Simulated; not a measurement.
# O2Cd2Br2S4, PBEsol: a self-consistent calculation at fixed positions

Program: an electronic-structure code (development build), plane waves with its own PAW datasets. The cell is a known structure type with other elements put in, then strained and with its atoms displaced. It was generated, and needn't be a real material.

## Input

Lengths are in Å, energies in eV and positions fractional. Keys for the starting density, mixing and convergence are left out.

```yaml
crystal:
  lattice:
    - [-0.053415, 3.790119, -0.028794]
    - [6.276349, -1.982961, 0.098718]
    - [0.0549, 0.06821, -9.382723]
  atoms:
    - { symbol: O, position: [0.261524, 0.550989, 0.311103] }
    - { symbol: O, position: [0.777624, 0.431485, 0.696708] }
    - { symbol: Cd, position: [0.937216, 0.962315, 0.010274] }
    - { symbol: Cd, position: [0.954881, 0.986563, 0.498481] }
    - { symbol: Br, position: [0.332947, 0.694136, 0.917717] }
    - { symbol: Br, position: [0.651532, 0.290314, 0.075841] }
    - { symbol: S, position: [0.367017, 0.741498, 0.572252] }
    - { symbol: S, position: [0.689011, 0.2926, 0.465261] }
    - { symbol: S, position: [0.852375, 0.84429, 0.263643] }
    - { symbol: S, position: [0.100938, 0.14684, 0.743491] }
kpoints:
  mp_grid: { grid: [5, 3, 2], shift: [0.5, 0.0, 0.5] }
magnetization:
  spin_polarized: false
scf:
  occupations: { method: fermi_dirac }
  lower_state_search: "off"
hamiltonian:
  pseudopotentials: { kind: paw }
  xc: pbesol
basis:
  ecutwfc: 420
```

## Result

- Free energy: -26490.5770 eV per cell, -2649.0577 eV per atom (its zero depends on the PAW datasets)
- Energy extrapolated to zero smearing: -26490.3712 eV per cell
- Valence electrons: 90
- k-points at the start of the run: 15
- Spin: not polarised

Electrons near each atom are the smooth valence density's integral over a sphere (radii in Å: O 0.95, Cd 1.40, Br 1.40, S 1.32). The spheres may overlap, only waves up to 11 Å⁻¹ are summed, and the values aren't ionic charges.

| Atom | Electrons |
|---|---|
| O 1 | 5.12 |
| O 2 | 5.15 |
| Cd 3 | 18.71 |
| Cd 4 | 18.97 |
| Br 5 | 5.99 |
| Br 6 | 5.92 |
| S 7 | 4.93 |
| S 8 | 4.82 |
| S 9 | 5.02 |
| S 10 | 4.87 |

Long-wave Fourier components of the smooth valence density, as its integral over the cell times exp(-iG·r), in electrons:

| h k l | d, Å | Re | Im |
|---|---|---|---|
| 0 0 1 | 9.382 | -3.84 | 0.12 |
| 0 1 0 | 6.248 | 25.5 | 5.32 |
| 0 1 -1 | 5.218 | -2.22 | 3.40 |
| 0 1 1 | 5.183 | 5.02 | 1.39 |
| 0 0 2 | 4.691 | 28.4 | -2.40 |
| 0 1 -2 | 3.765 | 35.4 | 6.56 |
| 0 1 2 | 3.738 | 25.7 | 1.47 |
| 1 -1 0 | 3.654 | 22.3 | 7.21 |
| 1 0 0 | 3.598 | 25.6 | 10.9 |
| 1 -1 1 | 3.424 | 4.30 | -4.36 |
| 1 -1 -1 | 3.387 | -1.86 | 1.80 |
| 1 0 1 | 3.372 | -1.08 | 0.90 |
| 1 0 -1 | 3.346 | -1.54 | 0.81 |
| 0 0 3 | 3.127 | 6.30 | -2.61 |

This state isn't known to be the ground state.
